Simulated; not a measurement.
# InLi2Au, HSE06 with spin-orbit coupling: a self-consistent calculation at fixed positions

Program: an electronic-structure code (development build), plane waves with its own PAW datasets. The cell is a crystal's, with a point defect. It was generated, and needn't be a real material.

## Input

Lengths are in Å, energies in eV and positions fractional. Keys for the starting density, mixing and convergence are left out.

```yaml
crystal:
  lattice:
    - [0.003196, 3.125374, 3.175018]
    - [3.144368, -0.029843, 3.208057]
    - [3.105927, 3.119972, 0.008598]
  atoms:
    - { symbol: In, position: [0.069423, 0.012497, 0.932077] }
    - { symbol: Li, position: [0.280411, 0.241789, 0.207492] }
    - { symbol: Li, position: [0.733955, 0.724046, 0.754415] }
    - { symbol: Au, position: [0.419483, 0.50983, 0.501238] }
kpoints:
  mp_grid: { grid: [3, 3, 3], shift: [0, 0, 0] }
magnetization:
  noncollinear: true
  spin_orbit: true
scf:
  occupations: { method: fermi_dirac }
hamiltonian:
  pseudopotentials: { kind: paw_fr }
  xc: hse06
basis:
  ecutwfc: 420
```

## Result

The hybrid ran on the mesh above. Its free energy and density were then corrected to a 5×5×5 mesh, by adding the change that a PBE run showed between the two meshes.

- Free energy: -19176.2512 eV per cell, -4794.0628 eV per atom (its zero depends on the PAW datasets)
- Valence electrons: 38
- k-points at the start of the run: 14
- Spin: spinor wavefunctions, with every site's spin moment under 0.01 μB

Electrons near each atom are the smooth valence density's integral over a sphere (radii in Å: In 1.40, Li 1.40, Au 1.40). The spheres may overlap, only waves up to 11 Å⁻¹ are summed, and the values aren't ionic charges.

| Atom | Electrons |
|---|---|
| In 1 | 11.56 |
| Li 2 | 3.12 |
| Li 3 | 3.14 |
| Au 4 | 17.94 |

Long-wave Fourier components of the smooth valence density, as its integral over the cell times exp(-iG·r), in electrons:

| h k l | d, Å | Re | Im |
|---|---|---|---|
| 0 1 0 | 3.675 | -5.08 | 0.13 |
| 1 1 1 | 3.629 | -3.34 | -6.47 |
| 1 0 0 | 3.625 | -4.54 | -10.3 |
| 0 0 1 | 3.616 | -4.96 | 3.80 |
| 1 1 0 | 3.187 | 14.2 | 1.19 |
| 1 0 1 | 3.137 | 14.7 | 5.48 |
| 0 1 1 | 3.123 | 15.7 | 0.94 |
| 1 2 1 | 2.245 | 16.2 | 3.04 |
| 0 1 -1 | 2.244 | 16.3 | -3.16 |
| 2 1 1 | 2.227 | 12.6 | 4.36 |
| 1 -1 0 | 2.226 | 15.2 | 2.05 |
| 1 0 -1 | 2.216 | 13.6 | -0.59 |
| 1 1 2 | 2.201 | 15.5 | 6.10 |
| 1 2 0 | 1.929 | -1.63 | -4.87 |

This state isn't known to be the ground state.
